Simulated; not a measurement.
# Fe2Sn2Ru4, r2SCAN: a self-consistent calculation at fixed positions

Program: an electronic-structure code (development build), plane waves with its own PAW datasets. The cell is strained, with displaced atoms. It was generated, and needn't be a real material.

## Input

Lengths are in Å, energies in eV and positions fractional. Keys for the starting density, mixing and convergence are left out.

```yaml
crystal:
  lattice:
    - [-3.09259, -0.001089, 3.093623]
    - [3.090761, -0.001403, 3.091795]
    - [-0.000313, 6.176612, -0.002492]
  atoms:
    - { symbol: Fe, position: [0.020325, 0.991252, 0.988954] }
    - { symbol: Fe, position: [0.502029, 0.548449, 0.471167] }
    - { symbol: Sn, position: [0.000416, 0.922733, 0.488473] }
    - { symbol: Sn, position: [0.520058, 0.542165, 0.980447] }
    - { symbol: Ru, position: [0.108239, 0.445863, 0.226998] }
    - { symbol: Ru, position: [0.458478, 0.920897, 0.752066] }
    - { symbol: Ru, position: [0.053512, 0.497515, 0.695687] }
    - { symbol: Ru, position: [0.553037, 0.023327, 0.25825] }
kpoints:
  mp_grid: { grid: [4, 4, 3], shift: [0.0, 0.5, 0.5] }
magnetization:
  spin_polarized: false
scf:
  occupations: { method: fermi_dirac }
  lower_state_search: "off"
hamiltonian:
  pseudopotentials: { kind: paw }
  xc: r2scan
basis:
  ecutwfc: 500
```

## Result

- Free energy: -44604.5638 eV per cell, -5575.5705 eV per atom (its zero depends on the PAW datasets)
- Energy extrapolated to zero smearing: -44604.3822 eV per cell
- Valence electrons: 124
- k-points at the start of the run: 24
- Spin: not polarised

Electrons near each atom are the smooth valence density's integral over a sphere (radii in Å: Fe 1.40, Sn 1.40, Ru 1.40). The spheres may overlap, only waves up to 11 Å⁻¹ are summed, and the values aren't ionic charges.

| Atom | Electrons |
|---|---|
| Fe 1 | 15.75 |
| Fe 2 | 16.20 |
| Sn 3 | 12.94 |
| Sn 4 | 12.94 |
| Ru 5 | 15.42 |
| Ru 6 | 15.66 |
| Ru 7 | 15.50 |
| Ru 8 | 15.34 |

Long-wave Fourier components of the smooth valence density, as the integral over the cell of the density times exp(-iG·r), in electrons:

| h k l | d, Å | Re | Im |
|---|---|---|---|
| 0 0 1 | 6.177 | -3.10 | -1.65 |
| 1 0 0 | 4.374 | -2.40 | -11.4 |
| 0 1 0 | 4.372 | -1.17 | 12.3 |
| 1 0 -1 | 3.571 | 1.25 | -2.98 |
| 0 1 -1 | 3.569 | 18.7 | -5.22 |
| 1 0 1 | 3.569 | 7.38 | 1.83 |
| 0 1 1 | 3.567 | -1.05 | -5.26 |
| 1 1 0 | 3.093 | 3.03 | 0.45 |
| 1 -1 0 | 3.092 | 4.34 | 14.7 |
| 0 0 2 | 3.088 | 1.78 | 1.17 |
| 1 1 -1 | 2.766 | -7.81 | -5.73 |
| 1 -1 1 | 2.765 | 8.29 | -4.40 |
| 1 -1 -1 | 2.765 | -0.84 | 3.51 |
| 1 1 1 | 2.764 | 13.6 | -3.64 |

This state isn't known to be the ground state. Spin polarisation was switched off, and a magnetic state may lie much lower.
